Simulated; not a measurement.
# La2Se4V2O2, r2SCAN: a self-consistent calculation at fixed positions

Program: an electronic-structure code (development build), plane waves with its own PAW datasets. The cell is strained, with displaced atoms. It was generated, and needn't be a real material.

## Input

Lengths are in Å, energies in eV and positions fractional. Keys for the starting density, mixing and convergence are left out.

```yaml
crystal:
  lattice:
    - [0.026421, 4.131461, -0.022027]
    - [5.67925, -2.025913, 0.163242]
    - [-0.191863, 0.048015, -8.500486]
  atoms:
    - { symbol: La, position: [0.259711, 0.481869, 0.792158] }
    - { symbol: La, position: [0.75157, 0.532754, 0.186211] }
    - { symbol: Se, position: [0.949868, 0.907611, 0.802735] }
    - { symbol: Se, position: [0.064295, 0.094497, 0.20188] }
    - { symbol: Se, position: [0.637778, 0.290769, 0.531352] }
    - { symbol: Se, position: [0.37566, 0.719011, 0.461002] }
    - { symbol: V, position: [0.48174, 0.015048, 0.009955] }
    - { symbol: V, position: [0.016749, 0.987744, 0.504414] }
    - { symbol: O, position: [0.641647, 0.309587, 0.937038] }
    - { symbol: O, position: [0.345254, 0.687964, 0.038782] }
kpoints:
  mp_grid: { grid: [5, 3, 2], shift: [0.0, 0.5, 0.0] }
magnetization:
  spin_polarized: false
scf:
  occupations: { method: fermi_dirac }
  lower_state_search: "off"
hamiltonian:
  pseudopotentials: { kind: paw }
  xc: r2scan
basis:
  ecutwfc: 500
```

## Result

- Free energy: -41427.6948 eV per cell, -4142.7695 eV per atom (its zero depends on the PAW datasets)
- Energy extrapolated to zero smearing: -41427.5452 eV per cell
- Valence electrons: 124
- k-points at the start of the run: 16
- Spin: not polarised

Electrons near each atom are the smooth valence density's integral over a sphere (radii in Å: La 1.40, Se 1.40, V 1.40, O 0.95). The spheres may overlap, only waves up to 11 Å⁻¹ are summed, and the values aren't ionic charges.

| Atom | Electrons |
|---|---|
| La 1 | 8.15 |
| La 2 | 8.13 |
| Se 3 | 15.15 |
| Se 4 | 15.16 |
| Se 5 | 15.10 |
| Se 6 | 15.14 |
| V 7 | 12.68 |
| V 8 | 11.93 |
| O 9 | 5.75 |
| O 10 | 5.74 |

Long-wave Fourier components of the smooth valence density, as its integral over the cell times exp(-iG·r), in electrons:

| h k l | d, Å | Re | Im |
|---|---|---|---|
| 0 0 1 | 8.492 | -3.09 | 0.01 |
| 0 1 0 | 5.687 | 19.9 | 0.52 |
| 0 1 -1 | 4.837 | 8.04 | -0.03 |
| 0 1 1 | 4.621 | 1.35 | -2.14 |
| 0 0 2 | 4.246 | 21.2 | -0.13 |
| 1 0 0 | 3.900 | 0.00 | -2.71 |
| 1 -1 0 | 3.866 | 7.12 | -4.70 |
| 1 -1 1 | 3.555 | 0.94 | -0.77 |
| 1 0 -1 | 3.552 | 3.93 | -1.59 |
| 1 0 1 | 3.536 | -5.70 | -0.04 |
| 0 1 -2 | 3.486 | 13.5 | 0.89 |
| 1 -1 -1 | 3.482 | -4.45 | -1.65 |
| 0 1 2 | 3.325 | -9.84 | -0.04 |
| 1 -1 2 | 2.898 | -37.3 | -3.01 |

This state isn't known to be the ground state.
